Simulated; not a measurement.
# Tb2O4, PBEsol +U: a self-consistent calculation at fixed positions

Program: an electronic-structure code (development build), plane waves with its own PAW datasets. The cell is a known structure type with other elements put in, at an estimated volume. It was generated, and needn't be a real material.

## Input

Lengths are in Å, energies in eV and positions fractional. Keys for the starting density, mixing and convergence are left out.

```yaml
crystal:
  lattice:
    - [2.53265047, 2.53265047, 0.0]
    - [-2.53265047, 2.53265047, 0.0]
    - [0.0, 0.0, 5.06530095]
  atoms:
    - { symbol: Tb, position: [0.0, 0.0, 0.0], spin: 7.0 }
    - { symbol: Tb, position: [0.5, 0.5, 0.5], spin: -7.0 }
    - { symbol: O, position: [0.5, 0.0, 0.25] }
    - { symbol: O, position: [0.0, 0.5, 0.75] }
    - { symbol: O, position: [0.5, 0.0, 0.75] }
    - { symbol: O, position: [0.0, 0.5, 0.25] }
kpoints:
  mp_grid: { grid: [5, 5, 4], shift: [0.5, 0.5, 0.0] }
magnetization:
  spin_polarized: true
scf:
  occupations: { method: gaussian, width: 0.0631 }
hamiltonian:
  pseudopotentials: { kind: paw }
  xc: pbesol
  hubbard:
    projectors: all-electron-ortho-atomic
    sites: [{ species: Tb, l: f, u_eff: 7.47 }]
basis:
  ecutwfc: 420
```

## Result

- Free energy: -21921.8872 eV per cell, -3653.6479 eV per atom (its zero depends on the PAW datasets)
- Energy extrapolated to zero smearing: -21921.8870 eV per cell
- Valence electrons: 62
- k-points at the start of the run: 18
- Spin: collinear
- Total spin moment of the cell: about 0.0 μB

Electrons near each atom are the smooth valence density's integral over a sphere (radii in Å: Tb 1.40, O 0.95). The spheres may overlap, only waves up to 11 Å⁻¹ are summed, and the values aren't ionic charges. The spin moments are the program's own, from other spheres that don't overlap.

| Atom | Electrons | Spin moment, μB |
|---|---|---|
| Tb 1 | 17.15 | 6.50 |
| Tb 2 | 17.15 | -6.50 |
| O 3 | 5.80 | 0.00 |
| O 4 | 5.80 | 0.00 |
| O 5 | 5.80 | 0.00 |
| O 6 | 5.80 | 0.00 |

Long-wave Fourier components of the smooth valence density, as its integral over the cell times exp(-iG·r), in electrons:

| h k l | d, Å | Re | Im |
|---|---|---|---|
| 0 1 1 | 2.925 | 22.3 | 0.00 |
| 0 1 -1 | 2.925 | 22.3 | 0.00 |
| 1 0 1 | 2.925 | 22.3 | 0.00 |
| 1 0 -1 | 2.925 | 22.3 | 0.00 |
| 0 0 2 | 2.533 | 3.51 | 0.00 |
| 1 1 0 | 2.533 | 3.52 | 0.00 |
| 1 -1 0 | 2.533 | 3.52 | 0.00 |
| 1 1 2 | 1.791 | 22.8 | 0.00 |
| 1 1 -2 | 1.791 | 22.8 | 0.00 |
| 1 -1 2 | 1.791 | 22.8 | 0.00 |
| 1 -1 -2 | 1.791 | 22.8 | 0.00 |
| 0 2 0 | 1.791 | 22.8 | 0.00 |
| 2 0 0 | 1.791 | 22.8 | 0.00 |
| 0 1 3 | 1.527 | 9.20 | 0.00 |

This state isn't known to be the ground state. An open f shell has many self-consistent states, and a run often ends in a higher one.
